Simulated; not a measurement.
# Au3LuB, a composed functional: a self-consistent calculation at fixed positions

Program: an electronic-structure code (development build), plane waves with its own PAW datasets. The cell is a known structure type with other elements put in, then strained and with its atoms displaced. It was generated, and needn't be a real material.

## Input

Lengths are in Å, energies in eV and positions fractional. Keys for the starting density, mixing and convergence are left out.

```yaml
crystal:
  lattice:
    - [4.265278, -0.044756, -0.094281]
    - [-0.044756, 4.295149, 0.107999]
    - [-0.094281, 0.107999, 4.212906]
  atoms:
    - { symbol: Au, position: [0.916364, 0.502744, 0.472567] }
    - { symbol: Au, position: [0.513232, 0.964538, 0.453754] }
    - { symbol: Au, position: [0.518671, 0.484956, 0.984265] }
    - { symbol: Lu, position: [0.066074, 0.018191, 0.997996] }
    - { symbol: B, position: [0.458456, 0.470464, 0.551699] }
kpoints:
  mp_grid: { grid: [4, 4, 4], shift: [0.0, 0.0, 0.5] }
magnetization:
  spin_polarized: false
scf:
  occupations: { method: fermi_dirac }
  lower_state_search: "off"
hamiltonian:
  pseudopotentials: { kind: paw }
  xc: { exchange: { b88: 0.44, slater: 0.56 }, correlation: vwn5 }
basis:
  ecutwfc: 420
```

## Result

- Free energy: -53954.0884 eV per cell, -10790.8177 eV per atom (its zero depends on the PAW datasets)
- Energy extrapolated to zero smearing: -53954.0525 eV per cell
- Valence electrons: 85
- k-points at the start of the run: 32
- Spin: not polarised

Electrons near each atom are the smooth valence density's integral over a sphere (radii in Å: Au 1.40, Lu 1.40, B 1.15). The spheres may overlap, only waves up to 11 Å⁻¹ are summed, and the values aren't ionic charges.

| Atom | Electrons |
|---|---|
| Au 1 | 18.33 |
| Au 2 | 18.26 |
| Au 3 | 18.46 |
| Lu 4 | 22.99 |
| B 5 | 3.72 |

Long-wave Fourier components of the smooth valence density, as its integral over the cell times exp(-iG·r), in electrons:

| h k l | d, Å | Re | Im |
|---|---|---|---|
| 0 1 0 | 4.290 | 3.02 | -0.59 |
| 1 0 0 | 4.261 | -0.05 | 1.60 |
| 0 0 1 | 4.206 | 4.30 | -4.38 |
| 0 1 1 | 3.082 | 8.42 | -8.43 |
| 1 0 -1 | 3.061 | 5.24 | -12.3 |
| 1 -1 0 | 3.053 | 8.08 | -10.1 |
| 1 1 0 | 2.995 | 5.91 | -15.6 |
| 0 1 -1 | 2.931 | 6.26 | -2.74 |
| 1 0 1 | 2.930 | 7.83 | -11.6 |
| 1 -1 -1 | 2.553 | 40.7 | -10.3 |
| 1 1 1 | 2.445 | 37.3 | 3.19 |
| 1 1 -1 | 2.435 | 39.5 | -7.83 |
| 1 -1 1 | 2.396 | 38.5 | 0.98 |
| 0 2 0 | 2.145 | 36.4 | 1.81 |

This state isn't known to be the ground state.
